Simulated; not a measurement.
# Cd2F2O2H2, LDA: a self-consistent calculation at fixed positions

Program: an electronic-structure code (development build), plane waves with its own PAW datasets. The cell is a known structure type with other elements put in, at an estimated volume, with no exact symmetry. It was generated, and needn't be a real material.

## Input

Lengths are in Å, energies in eV and positions fractional. Keys for the starting density, mixing and convergence are left out.

```yaml
crystal:
  lattice:
    - [1.65095245, 2.86899293, 0.06899145]
    - [-1.62271583, 2.85269139, 0.05930752]
    - [0.02717452, 0.20785103, 9.36116529]
  atoms:
    - { symbol: Cd, position: [0.359811, 0.317227, 0.995771] }
    - { symbol: Cd, position: [0.629543, 0.683128, 0.500752] }
    - { symbol: F, position: [0.336944, 0.340151, 0.337504] }
    - { symbol: F, position: [0.635162, 0.696014, 0.838759] }
    - { symbol: O, position: [0.0273, 0.985093, 0.096134] }
    - { symbol: O, position: [0.0145, 0.033768, 0.603784] }
    - { symbol: H, position: [0.991025, 0.057419, 0.995524] }
    - { symbol: H, position: [0.012907, 0.984001, 0.506301] }
kpoints:
  mp_grid: { grid: [6, 6, 2], shift: [0.0, 0.0, 0.5] }
magnetization:
  spin_polarized: false
scf:
  occupations: { method: fermi_dirac }
  lower_state_search: "off"
hamiltonian:
  pseudopotentials: { kind: paw }
  xc: lda
basis:
  ecutwfc: 420
```

## Result

- Free energy: -18960.5675 eV per cell, -2370.0709 eV per atom (its zero depends on the PAW datasets)
- Energy extrapolated to zero smearing: -18960.5675 eV per cell
- Valence electrons: 68
- k-points at the start of the run: 36
- Spin: not polarised

Electrons near each atom are the smooth valence density's integral over a sphere (radii in Å: Cd 1.40, F 0.96, O 0.95, H 0.66). The spheres may overlap, only waves up to 11 Å⁻¹ are summed, and the values aren't ionic charges.

| Atom | Electrons |
|---|---|
| Cd 1 | 19.09 |
| Cd 2 | 19.11 |
| F 3 | 6.59 |
| F 4 | 6.61 |
| O 5 | 5.85 |
| O 6 | 5.89 |
| H 7 | 1.18 |
| H 8 | 1.25 |

Long-wave Fourier components of the smooth valence density, as its integral over the cell times exp(-iG·r), in electrons:

| h k l | d, Å | Re | Im |
|---|---|---|---|
| 0 0 1 | 9.354 | 0.21 | 0.85 |
| 0 0 2 | 4.677 | 32.0 | 1.88 |
| 0 0 3 | 3.118 | 0.62 | 1.34 |
| 1 1 0 | 2.859 | -6.28 | -1.99 |
| 1 0 0 | 2.853 | -13.9 | -2.26 |
| 0 1 0 | 2.829 | -5.71 | -0.10 |
| 1 1 1 | 2.768 | 7.50 | 18.6 |
| 1 0 1 | 2.749 | -6.73 | -15.4 |
| 0 1 1 | 2.721 | -6.20 | -16.3 |
| 1 0 -1 | 2.708 | 7.26 | -14.0 |
| 1 1 -1 | 2.700 | -8.66 | 18.8 |
| 0 1 -1 | 2.695 | 7.46 | -18.0 |
| 1 1 2 | 2.489 | -6.51 | -12.4 |
| 1 0 2 | 2.465 | -9.51 | -13.2 |

This state isn't known to be the ground state.
